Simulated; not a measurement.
# Pb2Tl4Zr2N8, a composed functional: a self-consistent calculation at fixed positions

Program: an electronic-structure code (development build), plane waves with its own PAW datasets. The cell is a known structure type with other elements put in, then strained and with its atoms displaced. It was generated, and needn't be a real material.

## Input

Lengths are in Å, energies in eV and positions fractional. Keys for the starting density, mixing and convergence are left out.

```yaml
crystal:
  lattice:
    - [0.16631, 7.361407, -0.030438]
    - [6.817384, -3.524575, -0.077131]
    - [2.060369, 0.068708, -5.768224]
  atoms:
    - { symbol: Pb, position: [0.634687, 0.025545, 0.730259] }
    - { symbol: Pb, position: [0.367553, 0.014443, 0.251741] }
    - { symbol: Tl, position: [0.61949, 0.460888, 0.77439] }
    - { symbol: Tl, position: [0.131855, 0.487489, 0.725517] }
    - { symbol: Tl, position: [0.353489, 0.468255, 0.259375] }
    - { symbol: Tl, position: [0.848764, 0.449281, 0.261723] }
    - { symbol: Zr, position: [0.100792, 0.997852, 0.75729] }
    - { symbol: Zr, position: [0.851297, 0.988239, 0.236571] }
    - { symbol: "N", position: [0.201561, 0.184466, 0.995431] }
    - { symbol: "N", position: [0.977138, 0.799191, 0.481293] }
    - { symbol: "N", position: [0.749376, 0.813065, 0.997947] }
    - { symbol: "N", position: [0.996426, 0.210094, 0.528156] }
    - { symbol: "N", position: [0.464961, 0.189544, 0.535776] }
    - { symbol: "N", position: [0.18438, 0.745639, 0.999975] }
    - { symbol: "N", position: [0.542249, 0.795327, 0.467069] }
    - { symbol: "N", position: [0.764718, 0.19419, 0.068611] }
kpoints:
  mp_grid: { grid: [3, 3, 3], shift: [0.5, 0.0, 0.5] }
magnetization:
  spin_polarized: false
scf:
  occupations: { method: fermi_dirac }
  lower_state_search: "off"
hamiltonian:
  pseudopotentials: { kind: paw }
  xc: { exchange: pbe, correlation: lda }
basis:
  ecutwfc: 420
```

## Result

- Free energy: -81739.2704 eV per cell, -5108.7044 eV per atom (its zero depends on the PAW datasets)
- Energy extrapolated to zero smearing: -81739.1224 eV per cell
- Valence electrons: 144
- k-points at the start of the run: 14
- Spin: not polarised

Electrons near each atom are the smooth valence density's integral over a sphere (radii in Å: Pb 1.40, Tl 1.40, Zr 1.40, N 1.02). The spheres may overlap, only waves up to 11 Å⁻¹ are summed, and the values aren't ionic charges.

| Atom | Electrons |
|---|---|
| Pb 1 | 11.95 |
| Pb 2 | 11.89 |
| Tl 3 | 11.19 |
| Tl 4 | 11.16 |
| Tl 5 | 11.19 |
| Tl 6 | 11.18 |
| Zr 7 | 9.85 |
| Zr 8 | 10.26 |
| N 9 | 4.67 |
| N 10 | 4.57 |
| N 11 | 4.65 |
| N 12 | 4.68 |
| N 13 | 4.63 |
| N 14 | 4.48 |
| N 15 | 4.56 |
| N 16 | 4.77 |

Long-wave Fourier components of the smooth valence density, as its integral over the cell times exp(-iG·r), in electrons:

| h k l | d, Å | Re | Im |
|---|---|---|---|
| 1 0 0 | 6.505 | 1.12 | 3.42 |
| 0 1 0 | 6.463 | 11.0 | -10.8 |
| 1 -1 0 | 6.286 | -0.64 | 1.85 |
| 0 0 1 | 5.740 | -1.75 | -1.70 |
| 0 1 1 | 5.307 | 1.32 | 0.07 |
| 1 0 1 | 4.755 | 2.17 | 2.46 |
| 1 -1 -1 | 4.632 | 2.97 | -2.83 |
| 1 0 -1 | 3.961 | 2.89 | -0.94 |
| 1 -1 1 | 3.931 | 1.45 | -0.63 |
| 1 1 0 | 3.784 | -1.12 | 6.38 |
| 1 1 1 | 3.736 | 1.06 | 1.79 |
| 0 1 -1 | 3.699 | -0.24 | 1.46 |
| 2 -1 0 | 3.678 | -1.14 | -0.37 |
| 1 -2 0 | 3.655 | 2.24 | -3.15 |

This state isn't known to be the ground state.
